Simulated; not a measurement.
# TaSe2Pb, a composed functional: a self-consistent calculation at fixed positions

Program: an electronic-structure code (development build), plane waves with its own PAW datasets. The cell is strained, with displaced atoms. It was generated, and needn't be a real material.

## Input

Lengths are in Å, energies in eV and positions fractional. Keys for the starting density, mixing and convergence are left out.

```yaml
crystal:
  lattice:
    - [3.512116, -0.025212, -0.079099]
    - [-1.777892, 3.081034, -0.00193]
    - [-0.214992, -0.130184, 9.392162]
  atoms:
    - { symbol: Ta, position: [0.365446, 0.695349, 0.508127] }
    - { symbol: Se, position: [0.015601, 0.024087, 0.302641] }
    - { symbol: Se, position: [0.989191, 0.971778, 0.668778] }
    - { symbol: Pb, position: [0.047115, 0.958753, 0.999515] }
kpoints:
  mp_grid: { grid: [6, 6, 2], shift: [0.5, 0.0, 0.0] }
magnetization:
  spin_polarized: false
scf:
  occupations: { method: fermi_dirac }
  lower_state_search: "off"
hamiltonian:
  pseudopotentials: { kind: paw }
  xc: { exchange: slater, correlation: pbe }
basis:
  ecutwfc: 420
```

## Result

- Free energy: -31795.1365 eV per cell, -7948.7841 eV per atom (its zero depends on the PAW datasets)
- Energy extrapolated to zero smearing: -31795.1098 eV per cell
- Valence electrons: 59
- k-points at the start of the run: 36
- Spin: not polarised

Electrons near each atom are the smooth valence density's integral over a sphere (radii in Å: Ta 1.40, Se 1.40, Pb 1.40). The spheres may overlap, only waves up to 11 Å⁻¹ are summed, and the values aren't ionic charges.

| Atom | Electrons |
|---|---|
| Ta 1 | 11.15 |
| Se 2 | 14.93 |
| Se 3 | 15.26 |
| Pb 4 | 11.90 |

Long-wave Fourier components of the smooth valence density, as the integral over the cell of the density times exp(-iG·r), in electrons:

| h k l | d, Å | Re | Im |
|---|---|---|---|
| 0 0 1 | 9.382 | -11.5 | -0.48 |
| 0 0 2 | 4.691 | 2.29 | -4.08 |
| 0 0 3 | 3.127 | 21.6 | 6.81 |
| 0 1 0 | 3.067 | 26.7 | 8.49 |
| 1 -1 0 | 3.066 | 25.1 | 1.22 |
| 1 0 0 | 3.026 | 24.5 | -7.37 |
| 0 1 -1 | 2.940 | 4.06 | -3.63 |
| 1 -1 -1 | 2.937 | -0.72 | -8.01 |
| 1 0 -1 | 2.926 | 3.79 | 3.48 |
| 1 -1 1 | 2.892 | 1.72 | -9.70 |
| 0 1 1 | 2.892 | -2.98 | -5.24 |
| 1 0 1 | 2.836 | 0.89 | 1.52 |
| 1 0 -2 | 2.607 | -11.1 | -3.47 |
| 0 1 -2 | 2.601 | -11.3 | 8.98 |

This state isn't known to be the ground state.
